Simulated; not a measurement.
# Ba2IrBrO2, PBE: a self-consistent calculation at fixed positions

Program: an electronic-structure code (development build), plane waves with its own PAW datasets. The cell is a known structure type with other elements put in, at an estimated volume. It was generated, and needn't be a real material.

## Input

Lengths are in Å, energies in eV and positions fractional. Keys for the starting density, mixing and convergence are left out.

```yaml
crystal:
  lattice:
    - [4.254865, 0.0, 0.0]
    - [-2.127433, 3.684826, 0.0]
    - [-2.127433, 1.228275, 9.745798]
  atoms:
    - { symbol: Ba, position: [0.7475, 0.2525, 0.2425] }
    - { symbol: Ba, position: [0.2525, 0.7475, 0.7575] }
    - { symbol: Ir, position: [0.5, 0.5, 0.5] }
    - { symbol: Br, position: [0.0, 0.0, 0.0] }
    - { symbol: O, position: [0.439, 0.561, 0.317] }
    - { symbol: O, position: [0.561, 0.439, 0.683] }
kpoints:
  mp_grid: { grid: [5, 5, 2], shift: [0.0, 0.0, 0.5] }
magnetization:
  spin_polarized: false
scf:
  occupations: { method: gaussian, width: 0.0226 }
  lower_state_search: "off"
hamiltonian:
  pseudopotentials: { kind: paw }
  xc: pbe
basis:
  ecutwfc: 420
```

## Result

- Free energy: -27757.0617 eV per cell, -4626.1770 eV per atom (its zero depends on the PAW datasets)
- Energy extrapolated to zero smearing: -27757.0593 eV per cell
- Valence electrons: 56
- k-points at the start of the run: 15
- Spin: not polarised

Electrons near each atom are the smooth valence density's integral over a sphere (radii in Å: Ba 1.40, Ir 1.40, Br 1.40, O 0.95). The spheres may overlap, only waves up to 11 Å⁻¹ are summed, and the values aren't ionic charges.

| Atom | Electrons |
|---|---|
| Ba 1 | 7.42 |
| Ba 2 | 7.42 |
| Ir 3 | 16.66 |
| Br 4 | 6.13 |
| O 5 | 5.80 |
| O 6 | 5.80 |

Long-wave Fourier components of the smooth valence density, as its integral over the cell times exp(-iG·r), in electrons:

| h k l | d, Å | Re | Im |
|---|---|---|---|
| 0 0 1 | 9.746 | -13.7 | 0.00 |
| 0 0 2 | 4.873 | -0.89 | 0.00 |
| 0 1 0 | 3.656 | -17.1 | 0.00 |
| 1 0 0 | 3.656 | -17.1 | 0.00 |
| 1 -1 -1 | 3.656 | -17.1 | 0.00 |
| 0 1 1 | 3.573 | 13.2 | 0.00 |
| 1 0 -1 | 3.573 | 13.2 | 0.00 |
| 1 -1 0 | 3.573 | 13.2 | 0.00 |
| 0 1 -1 | 3.290 | 22.5 | 0.00 |
| 1 0 1 | 3.290 | 22.5 | 0.00 |
| 1 -1 -2 | 3.290 | 22.5 | 0.00 |
| 0 0 3 | 3.249 | 0.12 | 0.00 |
| 0 1 2 | 3.118 | -4.47 | 0.00 |
| 1 0 -2 | 3.118 | -4.47 | 0.00 |

This state isn't known to be the ground state.
